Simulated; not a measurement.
# IrSi6La2, r2SCAN: a self-consistent calculation at fixed positions

Program: an electronic-structure code (development build), plane waves with its own PAW datasets. The cell is a crystal's, with a point defect. It was generated, and needn't be a real material.

## Input

Lengths are in Å, energies in eV and positions fractional. Keys for the starting density, mixing and convergence are left out.

```yaml
crystal:
  lattice:
    - [-2.190243, 6.664138, 4.970362]
    - [4.365835, 0.026822, -0.0414]
    - [2.243888, 2.196677, -4.914757]
  atoms:
    - { symbol: Ir, position: [0.515418, 0.03899, 0.544813] }
    - { symbol: Si, position: [0.434387, 0.794702, 0.875964] }
    - { symbol: Si, position: [0.92241, 0.833495, 0.338727] }
    - { symbol: Si, position: [0.315665, 0.205721, 0.061179] }
    - { symbol: Si, position: [0.831491, 0.153552, 0.558444] }
    - { symbol: Si, position: [0.068553, 0.61522, 0.862031] }
    - { symbol: Si, position: [0.544881, 0.640692, 0.345608] }
    - { symbol: La, position: [0.163072, 0.334653, 0.447795] }
    - { symbol: La, position: [0.666049, 0.296404, 0.00666] }
kpoints:
  mp_grid: { grid: [3, 5, 4], shift: [0.5, 0.5, 0.5] }
magnetization:
  spin_polarized: false
scf:
  occupations: { method: gaussian, width: 0.0125 }
  lower_state_search: "off"
hamiltonian:
  pseudopotentials: { kind: paw }
  xc: r2scan
basis:
  ecutwfc: 500
```

## Result

- Free energy: -28314.3075 eV per cell, -3146.0342 eV per atom (its zero depends on the PAW datasets)
- Energy extrapolated to zero smearing: -28314.3072 eV per cell
- Valence electrons: 63
- k-points at the start of the run: 30
- Spin: not polarised

Electrons near each atom are the smooth valence density's integral over a sphere (radii in Å: Ir 1.40, Si 1.40, La 1.40). The spheres may overlap, only waves up to 11 Å⁻¹ are summed, and the values aren't ionic charges.

| Atom | Electrons |
|---|---|
| Ir 1 | 16.39 |
| Si 2 | 4.23 |
| Si 3 | 3.21 |
| Si 4 | 3.22 |
| Si 5 | 3.17 |
| Si 6 | 2.96 |
| Si 7 | 3.46 |
| La 8 | 8.27 |
| La 9 | 8.33 |

Long-wave Fourier components of the smooth valence density, as its integral over the cell times exp(-iG·r), in electrons:

| h k l | d, Å | Re | Im |
|---|---|---|---|
| 1 0 0 | 8.115 | -15.5 | 1.22 |
| 0 0 1 | 5.231 | -12.5 | 0.58 |
| 1 0 -1 | 4.907 | 4.61 | 8.19 |
| 2 0 0 | 4.057 | 9.92 | -9.42 |
| 1 0 1 | 4.018 | 3.83 | 0.03 |
| 1 -1 -1 | 4.017 | 3.18 | 0.45 |
| 0 1 0 | 3.960 | 8.08 | -11.0 |
| 0 1 1 | 3.867 | -11.9 | 6.20 |
| 1 -1 0 | 3.805 | -12.4 | 0.47 |
| 2 0 -1 | 3.606 | -10.6 | -2.35 |
| 2 -1 -1 | 3.382 | -9.77 | -3.69 |
| 1 1 0 | 3.355 | -10.3 | 5.02 |
| 1 1 1 | 3.129 | 13.9 | -3.64 |
| 2 -1 0 | 3.090 | 16.2 | -1.53 |

This state isn't known to be the ground state.
